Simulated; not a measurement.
# Se4Ge2Tl2, PBEsol: a self-consistent calculation at fixed positions

Program: an electronic-structure code (development build), plane waves with its own PAW datasets. The cell is a known structure type with other elements put in, then strained and with its atoms displaced. It was generated, and needn't be a real material.

## Input

Lengths are in Å, energies in eV and positions fractional. Keys for the starting density, mixing and convergence are left out.

```yaml
crystal:
  lattice:
    - [-3.881886, 3.95881, 3.244767]
    - [3.82637, -4.018498, 3.249668]
    - [3.835123, 3.971735, -3.314895]
  atoms:
    - { symbol: Se, position: [0.686977, 0.153604, 0.863893] }
    - { symbol: Se, position: [0.161125, 0.342692, 0.478738] }
    - { symbol: Se, position: [0.34878, 0.863859, 0.186264] }
    - { symbol: Se, position: [0.877052, 0.69429, 0.53949] }
    - { symbol: Ge, position: [0.248862, 0.251501, 0.986004] }
    - { symbol: Ge, position: [0.778253, 0.774161, 0.013049] }
    - { symbol: Tl, position: [0.69903, 0.250528, 0.5264] }
    - { symbol: Tl, position: [0.268287, 0.76326, 0.494102] }
kpoints:
  mp_grid: { grid: [4, 4, 4], shift: [0.5, 0.0, 0.5] }
magnetization:
  spin_polarized: false
scf:
  occupations: { method: fermi_dirac, width: 0.0112 }
  lower_state_search: "off"
hamiltonian:
  pseudopotentials: { kind: paw }
  xc: pbesol
basis:
  ecutwfc: 420
```

## Result

- Free energy: -52790.3134 eV per cell, -6598.7892 eV per atom (its zero depends on the PAW datasets)
- Energy extrapolated to zero smearing: -52790.3124 eV per cell
- Valence electrons: 118
- k-points at the start of the run: 32
- Spin: not polarised

Electrons near each atom are the smooth valence density's integral over a sphere (radii in Å: Se 1.40, Ge 1.40, Tl 1.40). The spheres may overlap, only waves up to 11 Å⁻¹ are summed, and the values aren't ionic charges.

| Atom | Electrons |
|---|---|
| Se 1 | 15.12 |
| Se 2 | 15.02 |
| Se 3 | 15.36 |
| Se 4 | 15.12 |
| Ge 5 | 12.30 |
| Ge 6 | 12.33 |
| Tl 7 | 11.74 |
| Tl 8 | 11.81 |

Long-wave Fourier components of the smooth valence density, as its integral over the cell times exp(-iG·r), in electrons:

| h k l | d, Å | Re | Im |
|---|---|---|---|
| 1 -1 0 | 5.543 | -12.1 | -1.52 |
| 0 0 1 | 5.476 | -9.34 | 0.65 |
| 0 1 -1 | 5.069 | 4.20 | -1.98 |
| 1 0 -1 | 4.996 | 6.76 | 2.46 |
| 1 0 0 | 4.979 | 1.73 | -1.20 |
| 0 1 0 | 4.912 | 6.96 | 0.32 |
| 1 -1 1 | 3.965 | 17.2 | 5.19 |
| 1 -1 -1 | 3.830 | 13.5 | 1.48 |
| 1 1 -1 | 3.247 | 12.0 | -2.71 |
| 1 -2 1 | 3.118 | 24.9 | 0.36 |
| 0 1 -2 | 3.115 | -36.3 | -5.13 |
| 2 -1 0 | 3.096 | 36.4 | -2.81 |
| 2 -1 -1 | 3.067 | -41.2 | -0.49 |
| 1 0 -2 | 3.064 | 21.0 | 3.24 |

This state isn't known to be the ground state.
